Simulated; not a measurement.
# BaP2Ir2, a composed functional: a self-consistent calculation at fixed positions

Program: an electronic-structure code (development build), plane waves with its own PAW datasets. The cell is a known structure type with other elements put in, at an estimated volume. It was generated, and needn't be a real material.

## Input

Lengths are in Å, energies in eV and positions fractional. Keys for the starting density, mixing and convergence are left out.

```yaml
crystal:
  lattice:
    - [0.0, 3.97123601, 0.0]
    - [3.97123601, 0.0, 0.0]
    - [1.985618, 1.985618, -6.53539644]
  atoms:
    - { symbol: Ba, position: [0.0, 0.0, 0.0] }
    - { symbol: P, position: [0.3607, 0.3607, 0.2786] }
    - { symbol: P, position: [0.6393, 0.6393, 0.7214] }
    - { symbol: Ir, position: [0.75, 0.25, 0.5] }
    - { symbol: Ir, position: [0.25, 0.75, 0.5] }
kpoints:
  mp_grid: { grid: [5, 5, 3], shift: [0.0, 0.0, 0.0] }
magnetization:
  spin_polarized: false
scf:
  occupations: { method: fermi_dirac, width: 0.017 }
  lower_state_search: "off"
hamiltonian:
  pseudopotentials: { kind: paw }
  xc:
    exchange: { pbe: { weight: 1.0, kappa: 1.144, mu: 0.2593 } }
    correlation: { pbe: { weight: 1.0, beta: 0.0572 } }
basis:
  ecutwfc: 420
```

## Result

- Free energy: -31561.8378 eV per cell, -6312.3676 eV per atom (its zero depends on the PAW datasets)
- Energy extrapolated to zero smearing: -31561.8368 eV per cell
- Valence electrons: 54
- k-points at the start of the run: 24
- Spin: not polarised

Electrons near each atom are the smooth valence density's integral over a sphere (radii in Å: Ba 1.40, P 1.39, Ir 1.40). The spheres may overlap, only waves up to 11 Å⁻¹ are summed, and the values aren't ionic charges.

| Atom | Electrons |
|---|---|
| Ba 1 | 7.40 |
| P 2 | 4.83 |
| P 3 | 4.83 |
| Ir 4 | 16.11 |
| Ir 5 | 16.11 |

Long-wave Fourier components of the smooth valence density, as its integral over the cell times exp(-iG·r), in electrons:

| h k l | d, Å | Re | Im |
|---|---|---|---|
| 0 0 1 | 6.535 | -23.9 | 0.00 |
| 0 1 1 | 3.800 | 1.47 | 0.00 |
| 1 0 1 | 3.800 | 1.47 | 0.00 |
| 0 1 0 | 3.800 | 1.47 | 0.00 |
| 1 0 0 | 3.800 | 1.47 | 0.00 |
| 0 0 2 | 3.268 | 21.3 | 0.00 |
| 0 1 2 | 2.935 | 6.08 | 0.00 |
| 0 1 -1 | 2.935 | 6.08 | 0.00 |
| 1 0 2 | 2.935 | 6.08 | 0.00 |
| 1 0 -1 | 2.935 | 6.08 | 0.00 |
| 1 1 1 | 2.808 | -12.5 | 0.00 |
| 1 -1 0 | 2.808 | -12.5 | 0.00 |
| 1 1 0 | 2.580 | 18.9 | 0.00 |
| 1 -1 1 | 2.580 | 18.9 | 0.00 |

This state isn't known to be the ground state.
